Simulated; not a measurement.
# OBi2F2Ca2, PBE: a self-consistent calculation at fixed positions

Program: an electronic-structure code (development build), plane waves with its own PAW datasets. The cell is a crystal's, with a point defect. It was generated, and needn't be a real material.

## Input

Lengths are in Å, energies in eV and positions fractional. Keys for the starting density, mixing and convergence are left out.

```yaml
crystal:
  lattice:
    - [2.789854, 2.843417, -0.044243]
    - [2.664924, -2.718487, -0.044062]
    - [0.223892, 0.000461, -13.670484]
  atoms:
    - { symbol: O, position: [0.232827, 0.218762, 0.006448] }
    - { symbol: Bi, position: [0.282579, 0.833988, 0.91277] }
    - { symbol: Bi, position: [0.706379, 0.326178, 0.115156] }
    - { symbol: F, position: [0.30285, 0.291063, 0.513684] }
    - { symbol: F, position: [0.74033, 0.770314, 0.482879] }
    - { symbol: Ca, position: [0.320739, 0.74161, 0.594584] }
    - { symbol: Ca, position: [0.79049, 0.253699, 0.392708] }
kpoints:
  mp_grid: { grid: [5, 5, 2], shift: [0.5, 0.0, 0.5] }
magnetization:
  spin_polarized: false
scf:
  occupations: { method: fermi_dirac, width: 0.1115 }
  lower_state_search: "off"
hamiltonian:
  pseudopotentials: { kind: paw }
  xc: pbe
total_charge: 1
basis:
  ecutwfc: 420
```

## Result

- Free energy: -30619.2615 eV per cell, -4374.1802 eV per atom (its zero depends on the PAW datasets)
- Energy extrapolated to zero smearing: -30619.1930 eV per cell
- Valence electrons: 69
- k-points at the start of the run: 25
- Spin: not polarised

Electrons near each atom are the smooth valence density's integral over a sphere (radii in Å: O 0.95, Bi 1.40, F 0.96, Ca 1.40). The spheres may overlap, only waves up to 11 Å⁻¹ are summed, and the values aren't ionic charges.

| Atom | Electrons |
|---|---|
| O 1 | 5.60 |
| Bi 2 | 12.76 |
| Bi 3 | 12.52 |
| F 4 | 6.73 |
| F 5 | 6.73 |
| Ca 6 | 8.48 |
| Ca 7 | 8.34 |

Long-wave Fourier components of the smooth valence density, as its integral over the cell times exp(-iG·r), in electrons:

| h k l | d, Å | Re | Im |
|---|---|---|---|
| 0 0 1 | 13.665 | -0.06 | -3.06 |
| 0 0 2 | 6.832 | 31.3 | -1.11 |
| 0 0 3 | 4.555 | -9.39 | 1.50 |
| 1 0 0 | 3.982 | -7.81 | -4.32 |
| 1 0 1 | 3.847 | 19.7 | -8.35 |
| 0 1 0 | 3.805 | 0.13 | -4.84 |
| 1 0 -1 | 3.800 | -18.9 | -4.33 |
| 0 1 1 | 3.688 | -13.6 | 0.52 |
| 0 1 -1 | 3.644 | 19.3 | -9.41 |
| 1 0 2 | 3.475 | -0.81 | -3.18 |
| 0 0 4 | 3.416 | -7.88 | 3.08 |
| 1 0 -2 | 3.406 | -6.09 | -13.0 |
| 0 1 2 | 3.358 | -4.01 | 7.24 |
| 0 1 -2 | 3.292 | 6.82 | -9.28 |

This state isn't known to be the ground state.
